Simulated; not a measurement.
# Se4Sb2Hg2, r2SCAN with spin-orbit coupling: a self-consistent calculation at fixed positions

Program: an electronic-structure code (development build), plane waves with its own PAW datasets. The cell is a known structure type with other elements put in, then strained and with its atoms displaced. It was generated, and needn't be a real material.

## Input

Lengths are in Å, energies in eV and positions fractional. Keys for the starting density, mixing and convergence are left out.

```yaml
crystal:
  lattice:
    - [4.407071, -0.153884, -0.004044]
    - [-0.165665, 4.428889, 0.085794]
    - [-0.011609, 0.228785, 12.101749]
  atoms:
    - { symbol: Se, position: [0.012222, 0.496572, 0.265453] }
    - { symbol: Se, position: [0.498758, 0.514589, 0.777496] }
    - { symbol: Se, position: [0.994714, 0.500562, 0.734838] }
    - { symbol: Se, position: [0.506647, 0.505393, 0.221699] }
    - { symbol: Sb, position: [1.9e-05, 0.000974, 0.002971] }
    - { symbol: Sb, position: [0.510955, 0.999765, 0.500327] }
    - { symbol: Hg, position: [0.491802, 0.503957, 0.000728] }
    - { symbol: Hg, position: [0.99971, 0.508784, 0.494697] }
kpoints:
  mp_grid: { grid: [4, 4, 2], shift: [0.5, 0.5, 0.5] }
magnetization:
  noncollinear: true
  spin_orbit: true
scf:
  occupations: { method: fermi_dirac, width: 0.1095 }
hamiltonian:
  pseudopotentials: { kind: paw_fr }
  xc: r2scan
basis:
  ecutwfc: 500
```

## Result

- Free energy: -62476.8140 eV per cell, -7809.6018 eV per atom (its zero depends on the PAW datasets)
- Energy extrapolated to zero smearing: -62476.6759 eV per cell
- Valence electrons: 134
- k-points at the start of the run: 16
- Spin: spinor wavefunctions, with every site's spin moment under 0.01 μB

Electrons near each atom are the smooth valence density's integral over a sphere (radii in Å: Se 1.40, Sb 1.40, Hg 1.40). The spheres may overlap, only waves up to 11 Å⁻¹ are summed, and the values aren't ionic charges.

| Atom | Electrons |
|---|---|
| Se 1 | 15.20 |
| Se 2 | 15.21 |
| Se 3 | 15.18 |
| Se 4 | 15.22 |
| Sb 5 | 12.87 |
| Sb 6 | 12.86 |
| Hg 7 | 18.57 |
| Hg 8 | 18.51 |

Long-wave Fourier components of the smooth valence density, as its integral over the cell times exp(-iG·r), in electrons:

| h k l | d, Å | Re | Im |
|---|---|---|---|
| 0 0 1 | 12.095 | 2.43 | -0.95 |
| 0 0 2 | 6.048 | 5.67 | 0.39 |
| 0 1 0 | 4.418 | -61.2 | 2.62 |
| 1 0 0 | 4.398 | 0.05 | -0.13 |
| 0 1 1 | 4.202 | -3.05 | 0.17 |
| 1 0 1 | 4.134 | -16.5 | -2.09 |
| 1 0 -1 | 4.133 | -14.9 | -0.79 |
| 0 1 -1 | 4.100 | -1.00 | -0.67 |
| 0 0 3 | 4.032 | -5.44 | -2.37 |
| 0 1 2 | 3.634 | 37.7 | -1.26 |
| 1 0 2 | 3.557 | -0.53 | 1.00 |
| 1 0 -2 | 3.557 | -1.43 | -0.77 |
| 0 1 -2 | 3.504 | 37.5 | 1.02 |
| 1 -1 0 | 3.236 | -0.02 | 2.69 |

A later search on this cell and these settings reached a state 27 meV per atom lower, so the state above isn't the ground state.
